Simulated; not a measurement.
# SnAs, a composed functional: a self-consistent calculation at fixed positions

Program: an electronic-structure code (development build), plane waves with its own PAW datasets. The cell is a known structure type with other elements put in, then strained and with its atoms displaced. It was generated, and needn't be a real material.

## Input

Lengths are in Å, energies in eV and positions fractional. Keys for the starting density, mixing and convergence are left out.

```yaml
crystal:
  lattice:
    - [4.191194, 2.361867, 3.396104]
    - [-4.316191, 2.425445, 3.500287]
    - [-0.007438, -4.688246, 3.380705]
  atoms:
    - { symbol: Sn, position: [0.212954, 0.286793, 0.242632] }
    - { symbol: As, position: [0.790583, 0.842694, 0.790964] }
kpoints:
  mp_grid: { grid: [3, 3, 3], shift: [0.5, 0.5, 0.5] }
magnetization:
  spin_polarized: false
scf:
  occupations: { method: fermi_dirac, width: 0.0444 }
  lower_state_search: "off"
hamiltonian:
  pseudopotentials: { kind: paw }
  xc: { exchange: pbe, correlation: lda }
basis:
  ecutwfc: 420
```

## Result

- Free energy: -10969.7967 eV per cell, -5484.8983 eV per atom (its zero depends on the PAW datasets)
- Energy extrapolated to zero smearing: -10969.7674 eV per cell
- Valence electrons: 29
- k-points at the start of the run: 14
- Spin: not polarised

Electrons near each atom are the smooth valence density's integral over a sphere (radii in Å: Sn 1.40, As 1.40). The spheres may overlap, only waves up to 11 Å⁻¹ are summed, and the values aren't ionic charges.

| Atom | Electrons |
|---|---|
| Sn 1 | 11.85 |
| As 2 | 13.46 |

Long-wave Fourier components of the smooth valence density, as its integral over the cell times exp(-iG·r), in electrons:

| h k l | d, Å | Re | Im |
|---|---|---|---|
| 0 1 0 | 6.062 | 4.74 | -0.19 |
| 1 0 0 | 5.888 | 6.09 | 1.61 |
| 0 0 1 | 5.779 | 3.94 | 1.32 |
| 1 -1 0 | 4.252 | 20.4 | 8.40 |
| 0 1 1 | 4.213 | -17.8 | 10.7 |
| 1 1 0 | 4.196 | -18.0 | 8.80 |
| 0 1 -1 | 4.154 | 20.8 | -6.52 |
| 1 0 1 | 4.148 | -19.9 | 3.05 |
| 1 0 -1 | 4.101 | 21.6 | 1.87 |
| 1 -1 -1 | 3.428 | 2.28 | -0.77 |
| 1 1 1 | 3.424 | -9.91 | 3.98 |
| 1 -1 1 | 3.422 | 3.60 | 2.89 |
| 1 1 -1 | 3.367 | 5.40 | 0.06 |
| 0 2 0 | 3.031 | -11.2 | 12.8 |

This state isn't known to be the ground state.
